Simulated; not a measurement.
# Mg2V4O8, PBE +U: a self-consistent calculation at fixed positions

Program: an electronic-structure code (development build), plane waves with its own PAW datasets. The cell matches entry 9012338 of the Crystallography Open Database, at 1.039 times its volume per atom.

## Input

Lengths are in Å, energies in eV and positions fractional. Keys for the starting density, mixing and convergence are left out.

```yaml
crystal:
  lattice:
    - [0.0, 4.26454166, 4.26454166]
    - [4.26454166, 0.0, 4.26454166]
    - [4.26454166, 4.26454166, 0.0]
  atoms:
    - { symbol: Mg, position: [0.0, 0.0, 0.0] }
    - { symbol: Mg, position: [0.25, 0.25, 0.25] }
    - { symbol: V, position: [0.625, 0.625, 0.625] }
    - { symbol: V, position: [0.125, 0.625, 0.625] }
    - { symbol: V, position: [0.625, 0.625, 0.125] }
    - { symbol: V, position: [0.625, 0.125, 0.625] }
    - { symbol: O, position: [0.384, 0.384, 0.384] }
    - { symbol: O, position: [0.402, 0.866, 0.866] }
    - { symbol: O, position: [0.384, 0.384, 0.848] }
    - { symbol: O, position: [0.866, 0.402, 0.866] }
    - { symbol: O, position: [0.848, 0.384, 0.384] }
    - { symbol: O, position: [0.866, 0.866, 0.866] }
    - { symbol: O, position: [0.384, 0.848, 0.384] }
    - { symbol: O, position: [0.866, 0.866, 0.402] }
kpoints:
  mp_grid: { grid: [4, 4, 4], shift: [0.0, 0.0, 0.0] }
magnetization:
  spin_polarized: true
scf:
  occupations: { method: fermi_dirac }
hamiltonian:
  pseudopotentials: { kind: paw }
  xc: pbe
  hubbard:
    projectors: all-electron-ortho-atomic
    sites: [{ species: V, l: d, u_eff: 3.66 }]
basis:
  ecutwfc: 420
```

## Result

- Free energy: -20041.4121 eV per cell, -1431.5294 eV per atom (its zero depends on the PAW datasets)
- Energy extrapolated to zero smearing: -20041.4121 eV per cell
- Valence electrons: 120
- k-points at the start of the run: 36 (the crystal's symmetry wasn't imposed)
- Spin: collinear
- Total spin moment of the cell: about 0.0 μB

Electrons near each atom are the smooth valence density's integral over a sphere (radii in Å: Mg 1.40, V 1.40, O 0.95). The spheres may overlap, only waves up to 11 Å⁻¹ are summed, and the values aren't ionic charges. The spin moments are the program's own, from other spheres that don't overlap.

| Atom | Electrons | Spin moment, μB |
|---|---|---|
| Mg 1 | 9.74 | 0.00 |
| Mg 2 | 9.74 | 0.00 |
| V 3 | 12.54 | 1.57 |
| V 4 | 12.54 | -1.57 |
| V 5 | 12.54 | 1.56 |
| V 6 | 12.54 | -1.56 |
| O 7 | 5.77 | 0.00 |
| O 8 | 5.77 | 0.00 |
| O 9 | 5.77 | 0.02 |
| O 10 | 5.77 | -0.02 |
| O 11 | 5.77 | 0.00 |
| O 12 | 5.77 | 0.00 |
| O 13 | 5.77 | -0.02 |
| O 14 | 5.77 | 0.02 |

Long-wave Fourier components of the smooth valence density, as its integral over the cell times exp(-iG·r), in electrons:

| h k l | d, Å | Re | Im |
|---|---|---|---|
| 0 0 1 | 4.924 | -9.16 | 9.16 |
| 0 1 0 | 4.924 | -9.16 | 9.16 |
| 1 0 0 | 4.924 | -9.19 | 9.19 |
| 1 1 1 | 4.924 | -9.19 | -9.19 |
| 0 1 1 | 4.264 | 0.00 | 0.03 |
| 0 1 -1 | 3.015 | 14.8 | 0.00 |
| 1 0 -1 | 3.015 | 14.7 | 0.00 |
| 1 1 2 | 3.015 | 14.8 | 0.00 |
| 1 2 1 | 3.015 | 14.7 | 0.00 |
| 1 -1 0 | 3.015 | 14.8 | 0.00 |
| 2 1 1 | 3.015 | 14.7 | 0.00 |
| 0 1 2 | 2.572 | 16.4 | 16.4 |
| 0 2 1 | 2.572 | 16.4 | 16.4 |
| 1 0 2 | 2.572 | 16.3 | 16.3 |

This state isn't known to be the ground state.
